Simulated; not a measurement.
# B4Zr2, HSE06: a self-consistent calculation at fixed positions

Program: an electronic-structure code (development build), plane waves with its own PAW datasets. The cell is a known structure type with other elements put in, then strained and with its atoms displaced. It was generated, and needn't be a real material.

## Input

Lengths are in Å, energies in eV and positions fractional. Keys for the starting density, mixing and convergence are left out.

```yaml
crystal:
  lattice:
    - [3.159548, -0.075036, 0.032897]
    - [1.728945, -6.373918, 0.120499]
    - [-0.032596, 0.051859, -3.213048]
  atoms:
    - { symbol: B, position: [0.479101, 0.113136, 0.767646] }
    - { symbol: B, position: [0.570248, 0.876175, 0.249308] }
    - { symbol: Zr, position: [0.03417, 0.781829, 0.732758] }
    - { symbol: Zr, position: [0.868432, 0.224353, 0.18065] }
    - { symbol: B, position: [0.76945, 0.466437, 0.761153] }
    - { symbol: B, position: [0.216682, 0.521035, 0.265501] }
kpoints:
  mp_grid: { grid: [4, 2, 4], shift: [0, 0, 0] }
magnetization:
  spin_polarized: false
scf:
  occupations: { method: cold, width: 0.2308 }
hamiltonian:
  pseudopotentials: { kind: paw }
  xc: hse06
basis:
  ecutwfc: 420
```

## Result

The hybrid ran on the mesh above. Its free energy and density were then corrected to a 6×3×6 mesh, by adding the change that a PBE run showed between the two meshes.

- Free energy: -8991.2117 eV per cell, -1498.5353 eV per atom (its zero depends on the PAW datasets)
- Valence electrons: 36
- k-points at the start of the run: 20
- Spin: not polarised

Electrons near each atom are the smooth valence density's integral over a sphere (radii in Å: B 1.15, Zr 1.40). The spheres may overlap, only waves up to 11 Å⁻¹ are summed, and the values aren't ionic charges.

| Atom | Electrons |
|---|---|
| B 1 | 3.00 |
| B 2 | 2.98 |
| Zr 3 | 10.75 |
| Zr 4 | 10.81 |
| B 5 | 2.82 |
| B 6 | 2.73 |

Long-wave Fourier components of the smooth valence density, as its integral over the cell times exp(-iG·r), in electrons:

| h k l | d, Å | Re | Im |
|---|---|---|---|
| 0 1 0 | 6.329 | 2.37 | -0.15 |
| 0 0 1 | 3.211 | 2.22 | 0.56 |
| 0 2 0 | 3.164 | -9.05 | 0.76 |
| 1 1 0 | 3.097 | 5.12 | 2.65 |
| 1 0 0 | 3.030 | 7.89 | 3.74 |
| 0 1 -1 | 2.901 | 8.79 | -3.59 |
| 0 1 1 | 2.828 | -7.64 | -2.77 |
| 1 2 0 | 2.586 | -7.19 | -1.59 |
| 1 -1 0 | 2.473 | -4.51 | -0.78 |
| 0 2 -1 | 2.291 | 0.55 | -0.58 |
| 1 1 -1 | 2.260 | 5.95 | -0.19 |
| 0 2 1 | 2.219 | -2.94 | -0.79 |
| 1 0 -1 | 2.216 | -1.92 | 0.15 |
| 1 1 1 | 2.200 | -3.60 | -2.47 |

This state isn't known to be the ground state.
